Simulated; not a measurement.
# Rb2F6V2, r2SCAN: a self-consistent calculation at fixed positions

Program: an electronic-structure code (development build), plane waves with its own PAW datasets. The cell matches entry 4344528 of the Crystallography Open Database, at 0.970 times its volume per atom.

## Input

Lengths are in Å, energies in eV and positions fractional. Keys for the starting density, mixing and convergence are left out.

```yaml
crystal:
  lattice:
    - [8.28015459, 0.0, 0.0]
    - [0.0, 4.1400773, 0.0]
    - [0.0, 0.0, 4.1400773]
  atoms:
    - { symbol: Rb, position: [0.0, 0.0, 0.0], spin: 0.0 }
    - { symbol: Rb, position: [0.5, 0.0, 0.0], spin: 0.0 }
    - { symbol: F, position: [0.25, 0.5, 0.0], spin: 0.0 }
    - { symbol: F, position: [0.75, 0.5, 0.0], spin: 0.0 }
    - { symbol: F, position: [0.0, 0.5, 0.5], spin: 0.0 }
    - { symbol: F, position: [0.5, 0.5, 0.5], spin: 0.0 }
    - { symbol: F, position: [0.25, 0.0, 0.5], spin: 0.0 }
    - { symbol: F, position: [0.75, 0.0, 0.5], spin: 0.0 }
    - { symbol: V, position: [0.25, 0.5, 0.5], spin: 2.0 }
    - { symbol: V, position: [0.75, 0.5, 0.5], spin: -2.0 }
kpoints:
  mp_grid: { grid: [2, 4, 4], shift: [0.0, 0.5, 0.5] }
magnetization:
  spin_polarized: true
scf:
  occupations: { method: fermi_dirac }
hamiltonian:
  pseudopotentials: { kind: paw }
  xc: r2scan
basis:
  ecutwfc: 500
```

## Result

- Free energy: -17262.1506 eV per cell, -1726.2151 eV per atom (its zero depends on the PAW datasets)
- Energy extrapolated to zero smearing: -17262.1506 eV per cell
- Valence electrons: 86
- k-points at the start of the run: 6
- Spin: collinear
- Total spin moment of the cell: about 0.0 μB

Electrons near each atom are the smooth valence density's integral over a sphere (radii in Å: Rb 1.40, F 0.96, V 1.40). The spheres may overlap, only waves up to 11 Å⁻¹ are summed, and the values aren't ionic charges. The spin moments are the program's own, from other spheres that don't overlap.

| Atom | Electrons | Spin moment, μB |
|---|---|---|
| Rb 1 | 7.50 | 0.00 |
| Rb 2 | 7.50 | 0.00 |
| F 3 | 6.77 | 0.03 |
| F 4 | 6.77 | -0.03 |
| F 5 | 6.77 | 0.00 |
| F 6 | 6.77 | 0.00 |
| F 7 | 6.77 | 0.03 |
| F 8 | 6.77 | -0.03 |
| V 9 | 12.32 | 2.25 |
| V 10 | 12.32 | -2.25 |

Long-wave Fourier components of the smooth valence density, as its integral over the cell times exp(-iG·r), in electrons:

| h k l | d, Å | Re | Im |
|---|---|---|---|
| 0 0 1 | 4.140 | -20.9 | 0.00 |
| 0 1 0 | 4.140 | -20.9 | 0.00 |
| 2 0 0 | 4.140 | -20.9 | 0.00 |
| 0 1 1 | 2.928 | 13.7 | 0.00 |
| 0 1 -1 | 2.928 | 13.7 | 0.00 |
| 2 0 1 | 2.928 | 13.7 | 0.00 |
| 2 0 -1 | 2.928 | 13.7 | 0.00 |
| 2 1 0 | 2.928 | 13.7 | 0.00 |
| 2 -1 0 | 2.928 | 13.7 | 0.00 |
| 2 1 1 | 2.390 | 20.2 | 0.00 |
| 2 1 -1 | 2.390 | 20.2 | 0.00 |
| 2 -1 1 | 2.390 | 20.2 | 0.00 |
| 2 -1 -1 | 2.390 | 20.2 | 0.00 |
| 0 0 2 | 2.070 | 41.2 | 0.00 |

This state isn't known to be the ground state.
